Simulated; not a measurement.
# F6YCs2Na, r2SCAN: a self-consistent calculation at fixed positions

Program: an electronic-structure code (development build), plane waves with its own PAW datasets. The cell is strained, with displaced atoms. It was generated, and needn't be a real material. It carries a charge of -2 e.

## Input

Lengths are in Å, energies in eV and positions fractional. Keys for the starting density, mixing and convergence are left out.

```yaml
crystal:
  lattice:
    - [0.195165, 4.569445, 4.651262]
    - [4.595032, 0.147546, 4.698881]
    - [4.707446, 4.729478, 0.035132]
  atoms:
    - { symbol: F, position: [0.768181, 0.211411, 0.233114] }
    - { symbol: F, position: [0.282909, 0.757002, 0.222415] }
    - { symbol: F, position: [0.262824, 0.760448, 0.729077] }
    - { symbol: F, position: [0.735696, 0.253521, 0.792907] }
    - { symbol: F, position: [0.274879, 0.246543, 0.745559] }
    - { symbol: F, position: [0.751035, 0.71878, 0.2651] }
    - { symbol: "Y", position: [0.026434, 0.97284, 0.988881] }
    - { symbol: Cs, position: [0.248065, 0.236104, 0.240068] }
    - { symbol: Cs, position: [0.693904, 0.757412, 0.767867] }
    - { symbol: Na, position: [0.509835, 0.494198, 0.458372] }
kpoints:
  mp_grid: { grid: [4, 4, 4], shift: [0.5, 0.0, 0.0] }
magnetization:
  spin_polarized: false
scf:
  occupations: { method: fermi_dirac, width: 0.0797 }
  lower_state_search: "off"
hamiltonian:
  pseudopotentials: { kind: paw }
  xc: r2scan
total_charge: -2
basis:
  ecutwfc: 500
```

## Result

- Free energy: -21576.9973 eV per cell, -2157.6997 eV per atom (its zero depends on the PAW datasets)
- Energy extrapolated to zero smearing: -21576.9148 eV per cell
- Valence electrons: 82
- k-points at the start of the run: 32
- Spin: not polarised

Electrons near each atom are the smooth valence density's integral over a sphere (radii in Å: F 0.96, Y 1.40, Cs 1.40, Na 1.40). The spheres may overlap, only waves up to 11 Å⁻¹ are summed, and the values aren't ionic charges.

| Atom | Electrons |
|---|---|
| F 1 | 6.76 |
| F 2 | 6.77 |
| F 3 | 6.76 |
| F 4 | 6.75 |
| F 5 | 6.74 |
| F 6 | 6.74 |
| Y 7 | 9.17 |
| Cs 8 | 6.78 |
| Cs 9 | 6.79 |
| Na 10 | 8.52 |

Long-wave Fourier components of the smooth valence density, as the integral over the cell of the density times exp(-iG·r), in electrons:

| h k l | d, Å | Re | Im |
|---|---|---|---|
| 1 1 1 | 5.452 | 1.97 | -1.12 |
| 0 0 1 | 5.397 | 3.63 | -1.61 |
| 0 1 0 | 5.219 | 1.93 | 1.21 |
| 1 0 0 | 5.147 | -4.46 | -1.10 |
| 1 1 0 | 4.657 | 17.4 | -3.93 |
| 1 0 1 | 4.568 | 17.3 | -0.74 |
| 0 1 1 | 4.545 | 17.0 | 1.43 |
| 1 1 2 | 3.336 | 8.58 | 4.29 |
| 1 2 1 | 3.283 | 8.28 | -0.71 |
| 0 1 -1 | 3.267 | 8.10 | -2.81 |
| 2 1 1 | 3.255 | 7.79 | 6.44 |
| 1 0 -1 | 3.224 | 6.64 | 0.74 |
| 1 -1 0 | 3.119 | 6.97 | -1.28 |
| 2 2 1 | 2.826 | 2.57 | -0.60 |

This state isn't known to be the ground state.
